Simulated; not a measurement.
# N2Sr2Cr2, PBE with spin-orbit coupling: a self-consistent calculation at fixed positions

Program: an electronic-structure code (development build), plane waves with its own PAW datasets. The cell is a known structure type with other elements put in, then strained and with its atoms displaced. It was generated, and needn't be a real material.

## Input

Lengths are in Å, energies in eV and positions fractional. Keys for the starting density, mixing and convergence are left out.

```yaml
crystal:
  lattice:
    - [3.611062, 0.070884, -0.078455]
    - [0.070884, 3.638569, 0.100933]
    - [-0.190932, 0.245636, 8.51439]
  atoms:
    - { symbol: "N", position: [0.993929, 0.50746, 0.349857] }
    - { symbol: "N", position: [0.500215, 0.998577, 0.65167] }
    - { symbol: Sr, position: [0.99897, 0.492913, 0.669872] }
    - { symbol: Sr, position: [0.503933, 0.006333, 0.332392] }
    - { symbol: Cr, position: [0.993377, 0.502628, 0.085316], spin: 3, spin_axis: [-0.02241, 0.02883, 0.99933] }
    - { symbol: Cr, position: [0.494622, 0.992947, 0.912635], spin: -3, spin_axis: [-0.02241, 0.02883, 0.99933] }
kpoints:
  mp_grid: { grid: [5, 5, 2], shift: [0.0, 0.0, 0.0] }
magnetization:
  noncollinear: true
  spin_orbit: true
scf:
  occupations: { method: gaussian, width: 0.1319 }
hamiltonian:
  pseudopotentials: { kind: paw_fr }
  xc: pbe
basis:
  ecutwfc: 420
```

## Result

- Free energy: -14612.2619 eV per cell, -2435.3770 eV per atom (its zero depends on the PAW datasets)
- Energy extrapolated to zero smearing: -14612.2321 eV per cell
- Valence electrons: 58
- k-points at the start of the run: 50
- Spin: spinor wavefunctions
- Total spin moment of the cell: about (0.0, 0.0, 0.0) μB

Electrons near each atom are the smooth valence density's integral over a sphere (radii in Å: N 1.02, Sr 1.40, Cr 1.40). The spheres may overlap, only waves up to 11 Å⁻¹ are summed, and the values aren't ionic charges. The spin moments are the program's own, under a smooth weight round each atom that overlaps its neighbours', so an atom can show some of a neighbour's spin and they needn't add up to the total.

| Atom | Electrons | Spin moment (x, y, z), μB |
|---|---|---|
| N 1 | 4.64 | 0.01, -0.01, -0.42 |
| N 2 | 4.65 | -0.01, 0.01, 0.41 |
| Sr 3 | 8.20 | 0.00, 0.00, 0.01 |
| Sr 4 | 8.20 | 0.00, 0.00, -0.01 |
| Cr 5 | 12.93 | -0.07, 0.08, 3.06 |
| Cr 6 | 12.95 | 0.07, -0.08, -3.03 |

Long-wave Fourier components of the smooth valence density, as its integral over the cell times exp(-iG·r), in electrons:

| h k l | d, Å | Re | Im |
|---|---|---|---|
| 0 0 1 | 8.498 | 8.25 | 0.23 |
| 0 0 2 | 4.249 | 0.98 | 0.27 |
| 0 1 0 | 3.632 | -0.01 | 0.40 |
| 1 0 0 | 3.606 | 0.00 | 0.43 |
| 0 1 1 | 3.412 | -0.12 | 7.87 |
| 1 0 -1 | 3.376 | -0.48 | 7.12 |
| 0 1 -1 | 3.272 | -0.11 | -6.57 |
| 1 0 1 | 3.266 | 0.67 | -7.26 |
| 0 1 2 | 2.843 | -0.53 | 17.5 |
| 0 0 3 | 2.833 | 14.2 | -0.29 |
| 1 0 -2 | 2.814 | -0.25 | 16.9 |
| 1 0 2 | 2.689 | 0.56 | -16.4 |
| 0 1 -2 | 2.685 | 0.18 | -15.9 |
| 1 1 0 | 2.613 | -30.7 | -0.81 |

This state isn't known to be the ground state.
